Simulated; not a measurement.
# Bi2O4BrEr, a composed functional +U: a self-consistent calculation at fixed positions

Program: an electronic-structure code (development build), plane waves with its own PAW datasets. The cell is disordered. It was generated, and needn't be a real material.

## Input

Lengths are in Å, energies in eV and positions fractional. Keys for the starting density, mixing and convergence are left out.

```yaml
crystal:
  lattice:
    - [5.931503, 0.583772, -0.756595]
    - [1.123047, 5.344635, -1.099046]
    - [0.489677, -0.115302, 4.4868]
  atoms:
    - { symbol: Bi, position: [0.481952, 0.173489, 0.797976] }
    - { symbol: Bi, position: [0.385296, 0.561719, 0.391893] }
    - { symbol: O, position: [0.747103, 0.56173, 0.156223] }
    - { symbol: O, position: [0.731737, 0.95832, 0.335098] }
    - { symbol: O, position: [0.709335, 0.457523, 0.73462] }
    - { symbol: O, position: [0.007491, 0.683173, 0.150018] }
    - { symbol: Br, position: [0.930293, 0.704393, 0.658393] }
    - { symbol: Er, position: [0.09532, 0.143506, 0.277982] }
kpoints:
  mp_grid: { grid: [3, 4, 4], shift: [0.5, 0.5, 0.5] }
magnetization:
  spin_polarized: false
scf:
  occupations: { method: fermi_dirac }
hamiltonian:
  pseudopotentials: { kind: paw }
  xc: { exchange: slater, correlation: none }
  hubbard:
    projectors: all-electron-ortho-atomic
    sites: [{ species: Er, l: f, u_eff: 4.98 }]
basis:
  ecutwfc: 420
```

## Result

- Free energy: -40124.0447 eV per cell, -5015.5056 eV per atom (its zero depends on the PAW datasets)
- Energy extrapolated to zero smearing: -40123.9528 eV per cell
- Valence electrons: 83
- k-points at the start of the run: 24
- Spin: not polarised

Electrons near each atom are the smooth valence density's integral over a sphere (radii in Å: Bi 1.40, O 0.95, Br 1.40, Er 1.40). The spheres may overlap, only waves up to 11 Å⁻¹ are summed, and the values aren't ionic charges.

| Atom | Electrons |
|---|---|
| Bi 1 | 12.78 |
| Bi 2 | 12.82 |
| O 3 | 5.32 |
| O 4 | 5.36 |
| O 5 | 5.37 |
| O 6 | 5.40 |
| Br 7 | 6.05 |
| Er 8 | 19.95 |

Eigenvalues of the Hubbard occupation matrices (for one spin):

- Er 8 4f: 0.00 0.98 0.98 0.99 0.99 0.99 1.00

Long-wave Fourier components of the smooth valence density, as its integral over the cell times exp(-iG·r), in electrons:

| h k l | d, Å | Re | Im |
|---|---|---|---|
| 1 0 0 | 5.692 | 2.73 | -1.75 |
| 0 1 0 | 5.174 | -2.49 | -8.72 |
| 1 1 0 | 4.636 | -0.73 | -1.23 |
| 0 0 1 | 4.420 | -8.00 | -17.9 |
| 0 1 -1 | 3.758 | -0.73 | 2.67 |
| 1 0 1 | 3.571 | -8.00 | -14.3 |
| 1 1 -1 | 3.458 | 6.83 | 6.11 |
| 1 0 -1 | 3.416 | 11.1 | 23.5 |
| 1 -1 0 | 3.335 | 16.3 | -7.16 |
| 0 1 1 | 3.068 | 2.27 | -5.68 |
| 1 1 1 | 2.991 | -20.9 | -5.37 |
| 2 1 0 | 2.918 | -6.31 | -20.0 |
| 1 -1 1 | 2.890 | 12.4 | -30.9 |
| 2 0 0 | 2.846 | 7.04 | -5.90 |

This state isn't known to be the ground state.
